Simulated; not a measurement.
# Er2Ga2Sb4, PBE: a self-consistent calculation at fixed positions

Program: an electronic-structure code (development build), plane waves with its own PAW datasets. The cell is a known structure type with other elements put in, at an estimated volume. It was generated, and needn't be a real material.

## Input

Lengths are in Å, energies in eV and positions fractional. Keys for the starting density, mixing and convergence are left out.

```yaml
crystal:
  lattice:
    - [4.30793434, 0.0, 0.0]
    - [2.15396666, -11.04453624, 0.0]
    - [0.0, 0.0, -4.33112932]
  atoms:
    - { symbol: Er, position: [0.13863, 0.72274, 0.75] }
    - { symbol: Er, position: [0.86137, 0.27726, 0.25] }
    - { symbol: Ga, position: [0.1538, 0.0, 0.0] }
    - { symbol: Ga, position: [0.8462, 0.0, 0.5] }
    - { symbol: Sb, position: [0.40698, 0.18604, 0.75] }
    - { symbol: Sb, position: [0.59302, 0.81396, 0.25] }
    - { symbol: Sb, position: [0.75016, 0.49968, 0.75] }
    - { symbol: Sb, position: [0.24984, 0.50032, 0.25] }
kpoints:
  mp_grid: { grid: [4, 2, 4], shift: [0.5, 0.5, 0.5] }
magnetization:
  spin_polarized: true
scf:
  occupations: { method: fermi_dirac }
hamiltonian:
  pseudopotentials: { kind: paw }
  xc: pbe
basis:
  ecutwfc: 420
```

## Result

- Free energy: -57682.9042 eV per cell, -7210.3630 eV per atom (its zero depends on the PAW datasets)
- Energy extrapolated to zero smearing: -57682.7458 eV per cell
- Valence electrons: 130
- k-points at the start of the run: 8
- Spin: collinear
- Total spin moment of the cell: about 5.1 μB

Electrons near each atom are the smooth valence density's integral over a sphere (radii in Å: Er 1.40, Ga 1.40, Sb 1.40). The spheres may overlap, only waves up to 11 Å⁻¹ are summed, and the values aren't ionic charges. The spin moments are the program's own, from other spheres that don't overlap.

| Atom | Electrons | Spin moment, μB |
|---|---|---|
| Er 1 | 19.87 | 2.57 |
| Er 2 | 19.87 | 2.57 |
| Ga 3 | 12.03 | 0.00 |
| Ga 4 | 12.03 | 0.00 |
| Sb 5 | 13.17 | 0.00 |
| Sb 6 | 13.17 | 0.00 |
| Sb 7 | 13.11 | -0.01 |
| Sb 8 | 13.11 | -0.01 |

Long-wave Fourier components of the smooth valence density, as its integral over the cell times exp(-iG·r), in electrons:

| h k l | d, Å | Re | Im |
|---|---|---|---|
| 0 1 0 | 11.044 | 0.54 | 0.00 |
| 0 2 0 | 5.522 | -5.22 | 0.00 |
| 1 0 0 | 4.228 | 15.6 | 0.00 |
| 1 1 0 | 4.228 | 15.6 | 0.00 |
| 0 1 1 | 4.032 | -13.2 | -0.01 |
| 0 1 -1 | 4.032 | 13.2 | -0.01 |
| 1 2 0 | 3.718 | -12.9 | 0.00 |
| 1 -1 0 | 3.718 | -13.0 | 0.00 |
| 0 3 0 | 3.682 | -3.80 | 0.00 |
| 0 2 1 | 3.408 | 24.5 | 0.00 |
| 0 2 -1 | 3.408 | -24.5 | 0.00 |
| 1 3 0 | 3.084 | 18.1 | 0.00 |
| 1 -2 0 | 3.084 | 18.2 | 0.00 |
| 1 0 1 | 3.026 | 14.1 | -14.9 |

This state isn't known to be the ground state. An open f shell has many self-consistent states, and a run often ends in a higher one.
